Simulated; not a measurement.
# Lu3GeGa2Mn3, HSE06: a self-consistent calculation at fixed positions

Program: an electronic-structure code (development build), plane waves with its own PAW datasets. The cell is a known structure type with other elements put in, at an estimated volume. It was generated, and needn't be a real material.

## Input

Lengths are in Å, energies in eV and positions fractional. Keys for the starting density, mixing and convergence are left out.

```yaml
crystal:
  lattice:
    - [3.426873, 5.935517, 0.0]
    - [-3.426873, 5.935517, 0.0]
    - [0.0, 0.0, 4.18261]
  atoms:
    - { symbol: Lu, position: [0.566, 0.434, 0.5] }
    - { symbol: Lu, position: [0.434, 0.0, 0.5] }
    - { symbol: Lu, position: [0.0, 0.566, 0.5] }
    - { symbol: Ge, position: [0.0, 0.0, 0.5] }
    - { symbol: Ga, position: [0.3333, 0.3334, 0.0] }
    - { symbol: Ga, position: [0.6667, 0.6666, 0.0] }
    - { symbol: Mn, position: [0.249, 0.751, 0.0] }
    - { symbol: Mn, position: [0.751, 0.0, 0.0] }
    - { symbol: Mn, position: [0.0, 0.249, 0.0] }
kpoints:
  mp_grid: { grid: [2, 2, 3], shift: [0, 0, 0] }
magnetization:
  spin_polarized: false
scf:
  occupations: { method: fermi_dirac }
hamiltonian:
  pseudopotentials: { kind: paw }
  xc: hse06
basis:
  ecutwfc: 420
```

## Result

The hybrid ran on the mesh above. Its free energy and density were then corrected to a 3×3×4 mesh, by adding the change that a PBE run showed between the two meshes.

- Free energy: -67747.8606 eV per cell, -7527.5401 eV per atom (its zero depends on the PAW datasets)
- Valence electrons: 160
- k-points at the start of the run: 6
- Spin: not polarised

Electrons near each atom are the smooth valence density's integral over a sphere (radii in Å: Lu 1.40, Ge 1.40, Ga 1.40, Mn 1.40). The spheres may overlap, only waves up to 11 Å⁻¹ are summed, and the values aren't ionic charges.

| Atom | Electrons |
|---|---|
| Lu 1 | 22.83 |
| Lu 2 | 22.83 |
| Lu 3 | 22.83 |
| Ge 4 | 12.94 |
| Ga 5 | 12.31 |
| Ga 6 | 12.31 |
| Mn 7 | 14.33 |
| Mn 8 | 14.33 |
| Mn 9 | 14.33 |

Long-wave Fourier components of the smooth valence density, as its integral over the cell times exp(-iG·r), in electrons:

| h k l | d, Å | Re | Im |
|---|---|---|---|
| 0 1 0 | 5.936 | -3.98 | 0.00 |
| 1 0 0 | 5.936 | -3.97 | 0.00 |
| 1 1 0 | 5.936 | -3.97 | 0.00 |
| 0 0 1 | 4.183 | -13.6 | 0.00 |
| 1 -1 0 | 3.427 | -2.41 | -6.16 |
| 1 2 0 | 3.427 | -2.41 | -6.16 |
| 2 1 0 | 3.427 | -2.41 | 6.16 |
| 0 1 1 | 3.419 | 6.46 | 0.00 |
| 0 1 -1 | 3.419 | 6.46 | 0.00 |
| 1 0 1 | 3.419 | 6.47 | 0.00 |
| 1 0 -1 | 3.419 | 6.47 | 0.00 |
| 1 1 1 | 3.419 | 6.47 | 0.00 |
| 1 1 -1 | 3.419 | 6.47 | 0.00 |
| 0 2 0 | 2.968 | 30.3 | 0.00 |

This state isn't known to be the ground state.
